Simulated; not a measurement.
# Rb2TeV6, r2SCAN: a self-consistent calculation at fixed positions

Program: an electronic-structure code (development build), plane waves with its own PAW datasets. The cell is a known structure type with other elements put in, at an estimated volume. It was generated, and needn't be a real material.

## Input

Lengths are in Å, energies in eV and positions fractional. Keys for the starting density, mixing and convergence are left out.

```yaml
crystal:
  lattice:
    - [0.0, 4.651939, 4.651939]
    - [4.651939, 0.0, 4.651939]
    - [4.651939, 4.651939, 0.0]
  atoms:
    - { symbol: Rb, position: [0.25, 0.25, 0.25] }
    - { symbol: Rb, position: [0.75, 0.75, 0.75] }
    - { symbol: Te, position: [0.0, 0.0, 0.0] }
    - { symbol: V, position: [0.76, 0.24, 0.24] }
    - { symbol: V, position: [0.24, 0.76, 0.24] }
    - { symbol: V, position: [0.24, 0.76, 0.76] }
    - { symbol: V, position: [0.76, 0.24, 0.76] }
    - { symbol: V, position: [0.24, 0.24, 0.76] }
    - { symbol: V, position: [0.76, 0.76, 0.24] }
kpoints:
  mp_grid: { grid: [4, 4, 4], shift: [0.0, 0.0, 0.0] }
magnetization:
  spin_polarized: false
scf:
  occupations: { method: gaussian, width: 0.0366 }
  lower_state_search: "off"
hamiltonian:
  pseudopotentials: { kind: paw }
  xc: r2scan
basis:
  ecutwfc: 500
```

## Result

- Free energy: -31030.1911 eV per cell, -3447.7990 eV per atom (its zero depends on the PAW datasets)
- Energy extrapolated to zero smearing: -31030.1825 eV per cell
- Valence electrons: 112
- k-points at the start of the run: 8
- Spin: not polarised

Electrons near each atom are the smooth valence density's integral over a sphere (radii in Å: Rb 1.40, Te 1.40, V 1.40). The spheres may overlap, only waves up to 11 Å⁻¹ are summed, and the values aren't ionic charges.

| Atom | Electrons |
|---|---|
| Rb 1 | 7.61 |
| Rb 2 | 7.61 |
| Te 3 | 15.62 |
| V 4 | 12.11 |
| V 5 | 12.11 |
| V 6 | 12.11 |
| V 7 | 12.11 |
| V 8 | 12.11 |
| V 9 | 12.11 |

Long-wave Fourier components of the smooth valence density, as its integral over the cell times exp(-iG·r), in electrons:

| h k l | d, Å | Re | Im |
|---|---|---|---|
| 0 0 1 | 5.372 | 17.5 | 0.00 |
| 0 1 0 | 5.372 | 17.5 | 0.00 |
| 1 0 0 | 5.372 | 17.5 | 0.00 |
| 1 1 1 | 5.372 | 17.5 | 0.00 |
| 0 1 1 | 4.652 | 21.3 | 0.00 |
| 1 0 1 | 4.652 | 21.3 | 0.00 |
| 1 1 0 | 4.652 | 21.3 | 0.00 |
| 0 1 -1 | 3.289 | 2.10 | 0.00 |
| 1 0 -1 | 3.289 | 2.10 | 0.00 |
| 1 1 2 | 3.289 | 2.10 | 0.00 |
| 1 2 1 | 3.289 | 2.10 | 0.00 |
| 1 -1 0 | 3.289 | 2.10 | 0.00 |
| 2 1 1 | 3.289 | 2.10 | 0.00 |
| 1 1 -1 | 2.805 | 7.70 | 0.00 |

This state isn't known to be the ground state.
